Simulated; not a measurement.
# Pd, r2SCAN: a self-consistent calculation at fixed positions

Program: an electronic-structure code (development build), plane waves with its own PAW datasets. The system is an isolated atom, molecule or cluster in a periodic box.

## Input

Lengths are in Å, energies in eV and positions fractional. Keys for the starting density, mixing and convergence are left out.

```yaml
crystal:
  lattice:
    - [9.568795, 0.0, 0.0]
    - [0.0, 9.861189, 0.0]
    - [0.0, 0.0, 10.26093]
  atoms:
    - { symbol: Pd, position: [0.5, 0.5, 0.5], spin: 2.0 }
kpoints:
  mp_grid: { grid: [1, 1, 1], shift: [0.0, 0.0, 0.0] }
magnetization:
  spin_polarized: true
scf:
  occupations: { method: gaussian, width: 0.0143 }
hamiltonian:
  pseudopotentials: { kind: paw }
  xc: r2scan
basis:
  ecutwfc: 500
```

## Result

- Free energy: -6981.6539 eV per cell, -6981.6539 eV per atom (its zero depends on the PAW datasets)
- Energy extrapolated to zero smearing: -6981.6539 eV per cell
- Valence electrons: 18
- k-points at the start of the run: 1
- Spin: collinear, with every site's spin moment under 0.01 μB

Electrons near each atom are the smooth valence density's integral over a sphere (radii in Å: Pd 1.40). The spheres may overlap, only waves up to 11 Å⁻¹ are summed, and the values aren't ionic charges.

| Atom | Electrons |
|---|---|
| Pd 1 | 17.03 |

Long-wave Fourier components of the smooth valence density, as its integral over the cell times exp(-iG·r), in electrons:

| h k l | d, Å | Re | Im |
|---|---|---|---|
| 0 0 1 | 10.261 | -17.3 | 0.00 |
| 0 1 0 | 9.861 | -17.2 | 0.00 |
| 1 0 0 | 9.569 | -17.2 | 0.00 |
| 0 1 1 | 7.110 | 16.6 | 0.00 |
| 0 1 -1 | 7.110 | 16.6 | 0.00 |
| 1 0 1 | 6.998 | 16.5 | 0.00 |
| 1 0 -1 | 6.998 | 16.5 | 0.00 |
| 1 1 0 | 6.867 | 16.5 | 0.00 |
| 1 -1 0 | 6.867 | 16.5 | 0.00 |
| 1 1 1 | 5.707 | -15.9 | 0.00 |
| 1 1 -1 | 5.707 | -15.9 | 0.00 |
| 1 -1 1 | 5.707 | -15.9 | 0.00 |
| 1 -1 -1 | 5.707 | -15.9 | 0.00 |
| 0 0 2 | 5.130 | 15.4 | 0.00 |

This state isn't known to be the ground state.
